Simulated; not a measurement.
# Os3BBr6, PBE: a self-consistent calculation at fixed positions

Program: an electronic-structure code (development build), plane waves with its own PAW datasets. The cell is a crystal's, with a point defect. It was generated, and needn't be a real material.

## Input

Lengths are in Å, energies in eV and positions fractional. Keys for the starting density, mixing and convergence are left out.

```yaml
crystal:
  lattice:
    - [-0.016745, 4.849173, 4.838099]
    - [4.892532, -0.022632, 4.843986]
    - [4.920091, 4.882618, -0.05019]
  atoms:
    - { symbol: Os, position: [0.265342, 0.242454, 0.270747] }
    - { symbol: Os, position: [0.718308, 0.758416, 0.76598] }
    - { symbol: B, position: [0.004522, 0.989848, 0.992874] }
    - { symbol: Br, position: [0.77138, 0.250654, 0.196687] }
    - { symbol: Br, position: [0.264413, 0.70728, 0.278814] }
    - { symbol: Br, position: [0.24337, 0.76396, 0.771959] }
    - { symbol: Br, position: [0.737021, 0.247272, 0.754792] }
    - { symbol: Br, position: [0.245511, 0.233241, 0.77665] }
    - { symbol: Br, position: [0.759422, 0.750112, 0.232097] }
    - { symbol: Os, position: [0.025315, 0.43455, 0.518225] }
kpoints:
  mp_grid: { grid: [3, 3, 3], shift: [0.5, 0.5, 0.5] }
magnetization:
  spin_polarized: false
scf:
  occupations: { method: fermi_dirac }
  lower_state_search: "off"
hamiltonian:
  pseudopotentials: { kind: paw }
  xc: pbe
basis:
  ecutwfc: 420
```

## Result

- Free energy: -50994.7519 eV per cell, -5099.4752 eV per atom (its zero depends on the PAW datasets)
- Energy extrapolated to zero smearing: -50994.5306 eV per cell
- Valence electrons: 93
- k-points at the start of the run: 14
- Spin: not polarised

Electrons near each atom are the smooth valence density's integral over a sphere (radii in Å: Os 1.40, B 1.15, Br 1.40). The spheres may overlap, only waves up to 11 Å⁻¹ are summed, and the values aren't ionic charges.

| Atom | Electrons |
|---|---|
| Os 1 | 14.73 |
| Os 2 | 14.23 |
| B 3 | 2.31 |
| Br 4 | 5.98 |
| Br 5 | 6.07 |
| Br 6 | 6.00 |
| Br 7 | 6.20 |
| Br 8 | 6.20 |
| Br 9 | 6.02 |
| Os 10 | 15.30 |

Long-wave Fourier components of the smooth valence density, as its integral over the cell times exp(-iG·r), in electrons:

| h k l | d, Å | Re | Im |
|---|---|---|---|
| 0 0 1 | 5.685 | -8.32 | 1.91 |
| 0 1 0 | 5.642 | -9.04 | -5.30 |
| 1 0 0 | 5.633 | 12.1 | -2.42 |
| 1 1 1 | 5.607 | 19.7 | 1.74 |
| 0 1 1 | 4.915 | -1.10 | 7.13 |
| 1 0 1 | 4.877 | -25.1 | 6.22 |
| 1 1 0 | 4.866 | -25.4 | -4.23 |
| 1 0 -1 | 3.474 | 4.86 | 5.50 |
| 1 1 2 | 3.465 | 4.80 | -4.13 |
| 0 1 -1 | 3.465 | 23.8 | 4.29 |
| 1 -1 0 | 3.458 | 6.17 | 7.17 |
| 1 2 1 | 3.442 | 6.21 | -5.56 |
| 2 1 1 | 3.425 | 24.2 | -0.85 |
| 0 1 2 | 2.971 | -9.35 | -1.71 |

This state isn't known to be the ground state.
